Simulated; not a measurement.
# Mn2Tm2Br6, a composed functional: a self-consistent calculation at fixed positions

Program: an electronic-structure code (development build), plane waves with its own PAW datasets. The cell is a known structure type with other elements put in, at an estimated volume. It was generated, and needn't be a real material.

## Input

Lengths are in Å, energies in eV and positions fractional. Keys for the starting density, mixing and convergence are left out.

```yaml
crystal:
  lattice:
    - [6.733472, 0.0, 0.0]
    - [-3.366736, 5.831366, 0.0]
    - [-3.366736, 1.943789, 6.411045]
  atoms:
    - { symbol: Mn, position: [0.36388, 0.63612, 0.09164] }
    - { symbol: Mn, position: [0.63612, 0.36388, 0.90836] }
    - { symbol: Tm, position: [0.15687, 0.84313, 0.47061] }
    - { symbol: Tm, position: [0.84313, 0.15687, 0.52939] }
    - { symbol: Br, position: [0.5599, 0.796, 0.7221] }
    - { symbol: Br, position: [0.204, 0.0418, 0.7221] }
    - { symbol: Br, position: [0.9582, 0.4401, 0.7221] }
    - { symbol: Br, position: [0.4401, 0.204, 0.2779] }
    - { symbol: Br, position: [0.796, 0.9582, 0.2779] }
    - { symbol: Br, position: [0.0418, 0.5599, 0.2779] }
kpoints:
  mp_grid: { grid: [3, 3, 3], shift: [0.0, 0.0, 0.5] }
magnetization:
  spin_polarized: false
scf:
  occupations: { method: fermi_dirac }
  lower_state_search: standard
hamiltonian:
  pseudopotentials: { kind: paw }
  xc: { exchange: r2scan, correlation: pbe }
basis:
  ecutwfc: 500
```

## Result

- Free energy: -50404.2994 eV per cell, -5040.4299 eV per atom (its zero depends on the PAW datasets)
- Energy extrapolated to zero smearing: -50404.0326 eV per cell
- Valence electrons: 118
- k-points at the start of the run: 6
- Spin: not polarised

Electrons near each atom are the smooth valence density's integral over a sphere (radii in Å: Mn 1.40, Tm 1.40, Br 1.40). The spheres may overlap, only waves up to 11 Å⁻¹ are summed, and the values aren't ionic charges.

| Atom | Electrons |
|---|---|
| Mn 1 | 13.84 |
| Mn 2 | 13.84 |
| Tm 3 | 21.37 |
| Tm 4 | 21.37 |
| Br 5 | 6.35 |
| Br 6 | 6.35 |
| Br 7 | 6.35 |
| Br 8 | 6.35 |
| Br 9 | 6.35 |
| Br 10 | 6.35 |

Long-wave Fourier components of the smooth valence density, as its integral over the cell times exp(-iG·r), in electrons:

| h k l | d, Å | Re | Im |
|---|---|---|---|
| 0 0 1 | 6.411 | -24.0 | 0.00 |
| 1 -1 -1 | 5.580 | 8.34 | 0.00 |
| 0 1 0 | 5.580 | 8.34 | 0.00 |
| 1 0 0 | 5.580 | 8.34 | 0.00 |
| 0 1 1 | 4.986 | -22.7 | 0.00 |
| 1 0 -1 | 4.986 | -22.7 | 0.00 |
| 1 -1 0 | 4.986 | -22.7 | 0.00 |
| 0 1 -1 | 3.710 | -44.7 | 0.00 |
| 1 -1 -2 | 3.710 | -44.7 | 0.00 |
| 1 0 1 | 3.710 | -44.7 | 0.00 |
| 2 -1 -1 | 3.367 | 46.3 | 0.00 |
| 1 1 0 | 3.367 | 46.3 | 0.00 |
| 1 -2 -1 | 3.367 | 46.3 | 0.00 |
| 0 1 2 | 3.211 | 15.1 | 0.00 |

This state isn't known to be the ground state.
